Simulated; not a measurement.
# Ca4Si6Ag2, PBE: a self-consistent calculation at fixed positions

Program: an electronic-structure code (development build), plane waves with its own PAW datasets. The cell is disordered. It was generated, and needn't be a real material.

## Input

Lengths are in Å, energies in eV and positions fractional. Keys for the starting density, mixing and convergence are left out.

```yaml
crystal:
  lattice:
    - [7.470949, 1.450391, 1.215619]
    - [0.099669, 5.72178, 0.295348]
    - [-0.432247, -1.090298, 6.849912]
  atoms:
    - { symbol: Ca, position: [0.478546, 0.675133, 0.495806] }
    - { symbol: Ca, position: [0.670621, 0.045317, 0.241923] }
    - { symbol: Ca, position: [0.013918, 0.818562, 0.493214] }
    - { symbol: Ca, position: [0.238179, 0.243208, 0.406933] }
    - { symbol: Si, position: [0.102426, 0.280117, 0.019969] }
    - { symbol: Si, position: [0.050869, 0.861411, 0.918565] }
    - { symbol: Si, position: [0.381382, 0.826063, 0.921585] }
    - { symbol: Si, position: [0.796878, 0.26689, 0.9101] }
    - { symbol: Si, position: [0.814431, 0.329184, 0.552052] }
    - { symbol: Si, position: [0.420495, 0.458769, 0.104315] }
    - { symbol: Ag, position: [0.496203, 0.184585, 0.74466] }
    - { symbol: Ag, position: [0.741188, 0.73336, 0.825325] }
kpoints:
  mp_grid: { grid: [3, 3, 3], shift: [0.0, 0.5, 0.0] }
magnetization:
  spin_polarized: false
scf:
  occupations: { method: fermi_dirac }
  lower_state_search: "off"
hamiltonian:
  pseudopotentials: { kind: paw }
  xc: pbe
basis:
  ecutwfc: 420
```

## Result

- Free energy: -26260.6141 eV per cell, -2188.3845 eV per atom (its zero depends on the PAW datasets)
- Energy extrapolated to zero smearing: -26260.4905 eV per cell
- Valence electrons: 102
- k-points at the start of the run: 14
- Spin: not polarised

Electrons near each atom are the smooth valence density's integral over a sphere (radii in Å: Ca 1.40, Si 1.40, Ag 1.40). The spheres may overlap, only waves up to 11 Å⁻¹ are summed, and the values aren't ionic charges.

| Atom | Electrons |
|---|---|
| Ca 1 | 8.50 |
| Ca 2 | 8.47 |
| Ca 3 | 8.45 |
| Ca 4 | 8.49 |
| Si 5 | 2.99 |
| Si 6 | 3.11 |
| Si 7 | 3.09 |
| Si 8 | 3.14 |
| Si 9 | 3.14 |
| Si 10 | 3.06 |
| Ag 11 | 18.02 |
| Ag 12 | 18.06 |

Long-wave Fourier components of the smooth valence density, as its integral over the cell times exp(-iG·r), in electrons:

| h k l | d, Å | Re | Im |
|---|---|---|---|
| 1 0 0 | 7.499 | -19.5 | 13.6 |
| 0 0 1 | 6.881 | -5.77 | 22.5 |
| 0 1 0 | 5.556 | 10.8 | 1.24 |
| 1 0 1 | 5.317 | -13.8 | -0.73 |
| 1 1 0 | 5.029 | -17.0 | 15.0 |
| 1 0 -1 | 4.855 | 13.1 | 22.4 |
| 0 1 -1 | 4.611 | 6.29 | 1.35 |
| 1 1 -1 | 4.163 | -3.24 | 12.0 |
| 0 1 1 | 4.082 | -5.37 | 0.98 |
| 1 -1 0 | 4.055 | 13.6 | -8.25 |
| 1 1 1 | 3.965 | -9.44 | -13.7 |
| 2 0 0 | 3.749 | 3.23 | -3.91 |
| 1 -1 1 | 3.729 | 17.6 | 6.82 |
| 2 1 0 | 3.487 | 3.28 | -13.1 |

This state isn't known to be the ground state.
